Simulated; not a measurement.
# Ag5Ba2LaS6, a composed functional: a self-consistent calculation at fixed positions

Program: an electronic-structure code (development build), plane waves with its own PAW datasets. The cell matches entry 8103408 of the Crystallography Open Database, at 1.044 times its volume per atom.

## Input

Lengths are in Å, energies in eV and positions fractional. Keys for the starting density, mixing and convergence are left out.

```yaml
crystal:
  lattice:
    - [0.0, 4.290023, 0.0]
    - [7.05485, -2.145011, 0.0]
    - [0.953797, 0.0, -11.334739]
  atoms:
    - { symbol: Ag, position: [0.01946, 0.03892, 0.7454] }
    - { symbol: Ag, position: [0.98054, 0.96108, 0.2546] }
    - { symbol: Ag, position: [0.0, 0.0, 0.0] }
    - { symbol: Ba, position: [0.25106, 0.50212, 0.29239] }
    - { symbol: Ba, position: [0.74894, 0.49788, 0.70761] }
    - { symbol: La, position: [0.5, 0.0, 0.5] }
    - { symbol: S, position: [0.157, 0.314, 0.8984] }
    - { symbol: S, position: [0.843, 0.686, 0.1016] }
    - { symbol: S, position: [0.1336, 0.2672, 0.5515] }
    - { symbol: S, position: [0.8664, 0.7328, 0.4485] }
    - { symbol: Ag, position: [0.3505, 0.701, 0.96514] }
    - { symbol: Ag, position: [0.6495, 0.299, 0.03486] }
    - { symbol: S, position: [0.4136, 0.8272, 0.7437] }
    - { symbol: S, position: [0.5864, 0.1728, 0.2563] }
kpoints:
  mp_grid: { grid: [5, 3, 2], shift: [0.5, 0.0, 0.0] }
magnetization:
  spin_polarized: false
scf:
  occupations: { method: fermi_dirac }
  lower_state_search: "off"
hamiltonian:
  pseudopotentials: { kind: paw }
  xc: { exchange: { slater: 0.61, rpw86: 0.39 }, correlation: pbe }
basis:
  ecutwfc: 420
```

## Result

- Free energy: -60539.9925 eV per cell, -4324.2852 eV per atom (its zero depends on the PAW datasets)
- Energy extrapolated to zero smearing: -60539.9923 eV per cell
- Valence electrons: 162
- k-points at the start of the run: 16
- Spin: not polarised

Electrons near each atom are the smooth valence density's integral over a sphere (radii in Å: Ag 1.40, Ba 1.40, La 1.40, S 1.32). The spheres may overlap, only waves up to 11 Å⁻¹ are summed, and the values aren't ionic charges.

| Atom | Electrons |
|---|---|
| Ag 1 | 18.02 |
| Ag 2 | 18.02 |
| Ag 3 | 18.10 |
| Ba 4 | 7.32 |
| Ba 5 | 7.32 |
| La 6 | 8.14 |
| S 7 | 5.28 |
| S 8 | 5.28 |
| S 9 | 5.28 |
| S 10 | 5.28 |
| Ag 11 | 17.95 |
| Ag 12 | 17.95 |
| S 13 | 5.27 |
| S 14 | 5.27 |

Long-wave Fourier components of the smooth valence density, as its integral over the cell times exp(-iG·r), in electrons:

| h k l | d, Å | Re | Im |
|---|---|---|---|
| 0 0 1 | 11.335 | 36.2 | 0.00 |
| 0 1 0 | 7.030 | 33.5 | 0.00 |
| 0 1 1 | 6.212 | 0.50 | 0.00 |
| 0 1 -1 | 5.762 | -1.65 | 0.00 |
| 0 0 2 | 5.667 | 10.4 | 0.00 |
| 0 1 2 | 4.605 | -22.3 | 0.00 |
| 0 1 -2 | 4.242 | -2.31 | 0.00 |
| 1 0 0 | 4.103 | 23.9 | 0.00 |
| 1 -1 0 | 4.103 | 23.9 | 0.00 |
| 1 0 1 | 3.889 | 9.74 | 0.00 |
| 1 -1 -1 | 3.889 | 9.74 | 0.00 |
| 1 -1 1 | 3.828 | -7.14 | 0.00 |
| 1 0 -1 | 3.828 | -7.14 | 0.00 |
| 0 0 3 | 3.778 | 35.6 | 0.00 |

This state isn't known to be the ground state.
